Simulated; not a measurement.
# I2O4Sr2Bi2, a composed functional: a self-consistent calculation at fixed positions

Program: an electronic-structure code (development build), plane waves with its own PAW datasets. The cell is strained, with displaced atoms. It was generated, and needn't be a real material.

## Input

Lengths are in Å, energies in eV and positions fractional. Keys for the starting density, mixing and convergence are left out.

```yaml
crystal:
  lattice:
    - [5.733554, 0.075413, 0.055921]
    - [2.779871, -6.476102, 0.050612]
    - [-0.054626, 0.019201, -5.70494]
  atoms:
    - { symbol: I, position: [0.751968, 0.499033, 0.757446] }
    - { symbol: I, position: [0.259449, 0.488833, 0.244983] }
    - { symbol: O, position: [0.250952, 0.001139, 0.005123] }
    - { symbol: O, position: [0.751657, 0.993056, 0.496498] }
    - { symbol: O, position: [0.751937, 0.998174, 0.000359] }
    - { symbol: O, position: [0.254785, 0.99199, 0.490236] }
    - { symbol: Sr, position: [0.396167, 0.195352, 0.746557] }
    - { symbol: Sr, position: [0.597152, 0.819552, 0.259026] }
    - { symbol: Bi, position: [0.087348, 0.842913, 0.76943] }
    - { symbol: Bi, position: [0.926675, 0.145761, 0.258217] }
kpoints:
  mp_grid: { grid: [4, 3, 3], shift: [0.0, 0.0, 0.5] }
magnetization:
  spin_polarized: false
scf:
  occupations: { method: fermi_dirac, width: 0.0437 }
  lower_state_search: "off"
hamiltonian:
  pseudopotentials: { kind: paw }
  xc: { exchange: { slater: 0.36, b88: 0.64 }, correlation: vwn5 }
basis:
  ecutwfc: 420
```

## Result

- Free energy: -49146.4571 eV per cell, -4914.6457 eV per atom (its zero depends on the PAW datasets)
- Energy extrapolated to zero smearing: -49146.4571 eV per cell
- Valence electrons: 108
- k-points at the start of the run: 19
- Spin: not polarised

Electrons near each atom are the smooth valence density's integral over a sphere (radii in Å: I 1.40, O 0.95, Sr 1.40, Bi 1.40). The spheres may overlap, only waves up to 11 Å⁻¹ are summed, and the values aren't ionic charges.

| Atom | Electrons |
|---|---|
| I 1 | 15.21 |
| I 2 | 15.21 |
| O 3 | 5.71 |
| O 4 | 5.70 |
| O 5 | 5.70 |
| O 6 | 5.70 |
| Sr 7 | 8.17 |
| Sr 8 | 8.31 |
| Bi 9 | 12.74 |
| Bi 10 | 12.80 |

Long-wave Fourier components of the smooth valence density, as its integral over the cell times exp(-iG·r), in electrons:

| h k l | d, Å | Re | Im |
|---|---|---|---|
| 0 1 0 | 6.512 | 13.8 | -0.34 |
| 0 0 1 | 5.704 | 1.36 | -0.78 |
| 1 0 0 | 5.298 | 7.66 | -1.07 |
| 1 1 0 | 5.195 | 7.93 | 0.13 |
| 0 1 -1 | 4.306 | 4.90 | 2.62 |
| 0 1 1 | 4.276 | -6.59 | -1.10 |
| 1 0 -1 | 3.911 | 9.39 | -1.36 |
| 1 1 -1 | 3.881 | -8.39 | 0.39 |
| 1 0 1 | 3.853 | -7.23 | -0.19 |
| 1 1 1 | 3.802 | 10.3 | 0.86 |
| 1 -1 0 | 3.506 | 5.75 | -0.01 |
| 1 2 0 | 3.417 | 5.26 | -0.04 |
| 0 2 0 | 3.256 | 27.7 | 2.90 |
| 1 -1 -1 | 2.995 | -44.4 | 0.44 |

This state isn't known to be the ground state.
